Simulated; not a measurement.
# O6Bi2Ag2, r2SCAN: a self-consistent calculation at fixed positions

Program: an electronic-structure code (development build), plane waves with its own PAW datasets. The cell is disordered. It was generated, and needn't be a real material. It carries a charge of -1 e.

## Input

Lengths are in Å, energies in eV and positions fractional. Keys for the starting density, mixing and convergence are left out.

```yaml
crystal:
  lattice:
    - [5.036884, 0.050993, -0.107697]
    - [0.097494, 5.602469, 0.651729]
    - [-0.204381, -0.314313, 5.285465]
  atoms:
    - { symbol: O, position: [0.492229, 0.01323, 0.082891] }
    - { symbol: O, position: [0.100881, 0.813702, 0.237519] }
    - { symbol: O, position: [0.710473, 0.737594, 0.920125] }
    - { symbol: O, position: [0.538854, 0.480009, 0.09242] }
    - { symbol: O, position: [0.739668, 0.662366, 0.360555] }
    - { symbol: O, position: [0.380451, 0.268754, 0.858683] }
    - { symbol: Bi, position: [0.934832, 0.106087, 0.767434] }
    - { symbol: Bi, position: [0.059475, 0.335255, 0.244973] }
    - { symbol: Ag, position: [0.43807, 0.979757, 0.528986] }
    - { symbol: Ag, position: [0.097937, 0.605431, 0.708418] }
kpoints:
  mp_grid: { grid: [4, 3, 4], shift: [0.5, 0.5, 0.0] }
magnetization:
  spin_polarized: false
scf:
  occupations: { method: cold, width: 0.118 }
  lower_state_search: "off"
hamiltonian:
  pseudopotentials: { kind: paw }
  xc: r2scan
total_charge: -1
basis:
  ecutwfc: 500
```

## Result

- Free energy: -43407.8837 eV per cell, -4340.7884 eV per atom (its zero depends on the PAW datasets)
- Energy extrapolated to zero smearing: -43407.8829 eV per cell
- Valence electrons: 105
- k-points at the start of the run: 24
- Spin: not polarised

Electrons near each atom are the smooth valence density's integral over a sphere (radii in Å: O 0.95, Bi 1.40, Ag 1.40). The spheres may overlap, only waves up to 11 Å⁻¹ are summed, and the values aren't ionic charges.

| Atom | Electrons |
|---|---|
| O 1 | 5.33 |
| O 2 | 5.37 |
| O 3 | 5.37 |
| O 4 | 5.32 |
| O 5 | 5.36 |
| O 6 | 5.45 |
| Bi 7 | 12.85 |
| Bi 8 | 12.68 |
| Ag 9 | 18.01 |
| Ag 10 | 18.01 |

Long-wave Fourier components of the smooth valence density, as the integral over the cell of the density times exp(-iG·r), in electrons:

| h k l | d, Å | Re | Im |
|---|---|---|---|
| 0 1 0 | 5.630 | 4.97 | 3.39 |
| 0 0 1 | 5.280 | -4.27 | 10.3 |
| 1 0 0 | 5.027 | 7.57 | -10.2 |
| 0 1 1 | 3.966 | -12.0 | -3.26 |
| 1 1 0 | 3.804 | -22.4 | -0.08 |
| 1 0 -1 | 3.759 | -3.08 | 0.58 |
| 0 1 -1 | 3.746 | -6.60 | -10.4 |
| 1 -1 0 | 3.698 | -13.7 | 1.50 |
| 1 0 1 | 3.533 | 3.64 | 13.6 |
| 1 -1 -1 | 3.155 | 22.3 | 9.55 |
| 1 1 -1 | 3.098 | 25.4 | 2.21 |
| 1 1 1 | 3.074 | -5.69 | 8.24 |
| 1 -1 1 | 2.917 | 15.0 | -4.21 |
| 0 2 0 | 2.815 | 7.82 | -9.35 |

This state isn't known to be the ground state.
